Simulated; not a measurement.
# NiCl2, r2SCAN: a self-consistent calculation at fixed positions

Program: an electronic-structure code (development build), plane waves with its own PAW datasets. The cell matches entry 9009132 of the Crystallography Open Database, at 0.973 times its volume per atom.

## Input

Lengths are in Å, energies in eV and positions fractional. Keys for the starting density, mixing and convergence are left out.

```yaml
crystal:
  lattice:
    - [1.7553662, 1.01346511, 5.72570429]
    - [-1.7553662, 1.01346511, 5.72570429]
    - [0.0, -2.02692031, 5.72570429]
  atoms:
    - { symbol: Ni, position: [0.0, 0.0, 0.0] }
    - { symbol: Cl, position: [0.25, 0.25, 0.25] }
    - { symbol: Cl, position: [0.75, 0.75, 0.75] }
kpoints:
  mp_grid: { grid: [6, 6, 6], shift: [0.5, 0.5, 0.5] }
magnetization:
  spin_polarized: false
scf:
  occupations: { method: fermi_dirac }
  lower_state_search: "off"
hamiltonian:
  pseudopotentials: { kind: paw }
  xc: r2scan
basis:
  ecutwfc: 500
```

## Result

- Free energy: -8013.9836 eV per cell, -2671.3279 eV per atom (its zero depends on the PAW datasets)
- Energy extrapolated to zero smearing: -8013.8743 eV per cell
- Valence electrons: 32
- k-points at the start of the run: 28
- Spin: not polarised

Electrons near each atom are the smooth valence density's integral over a sphere (radii in Å: Ni 1.38, Cl 1.28). The spheres may overlap, only waves up to 11 Å⁻¹ are summed, and the values aren't ionic charges.

| Atom | Electrons |
|---|---|
| Ni 1 | 17.19 |
| Cl 2 | 6.18 |
| Cl 3 | 6.18 |

Long-wave Fourier components of the smooth valence density, as its integral over the cell times exp(-iG·r), in electrons:

| h k l | d, Å | Re | Im |
|---|---|---|---|
| 1 1 1 | 5.726 | 16.3 | 0.00 |
| 0 0 1 | 2.994 | 13.5 | 0.00 |
| 0 1 0 | 2.994 | 13.5 | 0.00 |
| 1 0 0 | 2.994 | 13.5 | 0.00 |
| 0 1 1 | 2.866 | 6.74 | 0.00 |
| 1 0 1 | 2.866 | 6.74 | 0.00 |
| 1 1 0 | 2.866 | 6.74 | 0.00 |
| 2 2 2 | 2.863 | 6.77 | 0.00 |
| 1 1 2 | 2.481 | 17.2 | 0.00 |
| 1 2 1 | 2.481 | 17.2 | 0.00 |
| 2 1 1 | 2.481 | 17.2 | 0.00 |
| 1 2 2 | 2.277 | 11.5 | 0.00 |
| 2 1 2 | 2.277 | 11.5 | 0.00 |
| 2 2 1 | 2.277 | 11.5 | 0.00 |

This state isn't known to be the ground state.
